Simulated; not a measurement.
# Y2BaNiO5, PBE: a self-consistent calculation at fixed positions

Program: an electronic-structure code (development build), plane waves with its own PAW datasets. The cell matches entry 1001501 of the Crystallography Open Database, at 1.039 times its volume per atom.

## Input

Lengths are in Å, energies in eV and positions fractional. Keys for the starting density, mixing and convergence are left out.

```yaml
crystal:
  lattice:
    - [0.0, 5.835564, 0.0]
    - [3.808004, 0.0, 0.0]
    - [1.904002, 2.917782, -5.741883]
  atoms:
    - { symbol: "Y", position: [0.7022, 0.2022, 0.5956] }
    - { symbol: "Y", position: [0.2978, 0.7978, 0.4044] }
    - { symbol: Ba, position: [0.0, 0.0, 0.0] }
    - { symbol: Ni, position: [0.5, 0.5, 0.0] }
    - { symbol: O, position: [0.1103, 0.3504, 0.2992] }
    - { symbol: O, position: [0.5905, 0.3504, 0.2992] }
    - { symbol: O, position: [0.8897, 0.6496, 0.7008] }
    - { symbol: O, position: [0.4095, 0.6496, 0.7008] }
    - { symbol: O, position: [0.5, 0.0, 0.0] }
kpoints:
  mp_grid: { grid: [4, 5, 3], shift: [0.0, 0.0, 0.5] }
magnetization:
  spin_polarized: false
scf:
  occupations: { method: fermi_dirac }
  lower_state_search: "off"
hamiltonian:
  pseudopotentials: { kind: paw }
  xc: pbe
basis:
  ecutwfc: 420
```

## Result

- Free energy: -22335.2593 eV per cell, -2481.6955 eV per atom (its zero depends on the PAW datasets)
- Energy extrapolated to zero smearing: -22335.1761 eV per cell
- Valence electrons: 80
- k-points at the start of the run: 31
- Spin: not polarised

Electrons near each atom are the smooth valence density's integral over a sphere (radii in Å: Y 1.40, Ba 1.40, Ni 1.38, O 0.95). The spheres may overlap, only waves up to 11 Å⁻¹ are summed, and the values aren't ionic charges.

| Atom | Electrons |
|---|---|
| Y 1 | 8.98 |
| Y 2 | 8.98 |
| Ba 3 | 7.35 |
| Ni 4 | 17.91 |
| O 5 | 5.64 |
| O 6 | 5.64 |
| O 7 | 5.64 |
| O 8 | 5.64 |
| O 9 | 5.75 |

Long-wave Fourier components of the smooth valence density, as its integral over the cell times exp(-iG·r), in electrons:

| h k l | d, Å | Re | Im |
|---|---|---|---|
| 0 0 1 | 5.742 | 8.18 | 0.00 |
| 1 0 0 | 5.202 | -20.7 | 0.00 |
| 1 0 1 | 5.202 | -20.7 | 0.00 |
| 0 1 0 | 3.615 | -13.1 | 0.00 |
| 0 1 1 | 3.615 | -13.1 | 0.00 |
| 1 0 2 | 3.201 | -4.75 | 0.00 |
| 1 0 -1 | 3.201 | -4.75 | 0.00 |
| 1 1 1 | 3.189 | 2.78 | 0.00 |
| 1 -1 0 | 3.189 | 2.78 | 0.00 |
| 2 0 1 | 2.918 | 13.4 | 0.00 |
| 0 0 2 | 2.871 | 10.1 | 0.00 |
| 1 1 0 | 2.788 | 19.4 | 0.00 |
| 1 1 2 | 2.788 | 19.4 | 0.00 |
| 1 -1 1 | 2.788 | 19.4 | 0.00 |

This state isn't known to be the ground state.
